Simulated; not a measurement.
# SbMgCu, r2SCAN with spin-orbit coupling: a self-consistent calculation at fixed positions

Program: an electronic-structure code (development build), plane waves with its own PAW datasets. The cell is strained, with displaced atoms. It was generated, and needn't be a real material.

## Input

Lengths are in Å, energies in eV and positions fractional. Keys for the starting density, mixing and convergence are left out.

```yaml
crystal:
  lattice:
    - [-0.003655, 3.19041, 3.135545]
    - [3.1428, 0.005642, 3.126248]
    - [3.151865, 3.190178, -0.003423]
  atoms:
    - { symbol: Sb, position: [0.113369, 0.958102, 0.04134] }
    - { symbol: Mg, position: [0.598183, 0.462674, 0.479418] }
    - { symbol: Cu, position: [0.266961, 0.118052, 0.347464] }
kpoints:
  mp_grid: { grid: [5, 5, 5], shift: [0.5, 0.0, 0.5] }
magnetization:
  noncollinear: true
  spin_orbit: true
scf:
  occupations: { method: fermi_dirac }
hamiltonian:
  pseudopotentials: { kind: paw_fr }
  xc: r2scan
basis:
  ecutwfc: 500
```

## Result

- Free energy: -15044.3610 eV per cell, -5014.7870 eV per atom (its zero depends on the PAW datasets)
- Energy extrapolated to zero smearing: -15044.3552 eV per cell
- Valence electrons: 44
- k-points at the start of the run: 63
- Spin: spinor wavefunctions, with every site's spin moment under 0.01 μB

Electrons near each atom are the smooth valence density's integral over a sphere (radii in Å: Sb 1.40, Mg 1.40, Cu 1.40). The spheres may overlap, only waves up to 11 Å⁻¹ are summed, and the values aren't ionic charges.

| Atom | Electrons |
|---|---|
| Sb 1 | 13.32 |
| Mg 2 | 8.94 |
| Cu 3 | 18.81 |

Long-wave Fourier components of the smooth valence density, as the integral over the cell of the density times exp(-iG·r), in electrons:

| h k l | d, Å | Re | Im |
|---|---|---|---|
| 1 0 0 | 3.650 | -0.06 | -18.0 |
| 0 0 1 | 3.649 | -6.69 | -16.6 |
| 1 1 1 | 3.644 | -1.32 | 10.8 |
| 0 1 0 | 3.635 | 14.1 | -9.68 |
| 1 0 1 | 3.188 | 0.38 | -1.22 |
| 0 1 1 | 3.149 | 1.42 | -0.61 |
| 1 1 0 | 3.133 | 3.82 | -16.6 |
| 1 1 2 | 2.242 | 20.7 | -12.1 |
| 1 -1 0 | 2.238 | 15.0 | -20.0 |
| 2 1 1 | 2.236 | 17.3 | -11.1 |
| 0 1 -1 | 2.232 | 13.4 | 16.1 |
| 1 0 -1 | 2.225 | 21.1 | -1.06 |
| 1 2 1 | 2.216 | 19.2 | 7.01 |
| 2 1 2 | 1.918 | -11.0 | -10.7 |

This state isn't known to be the ground state.
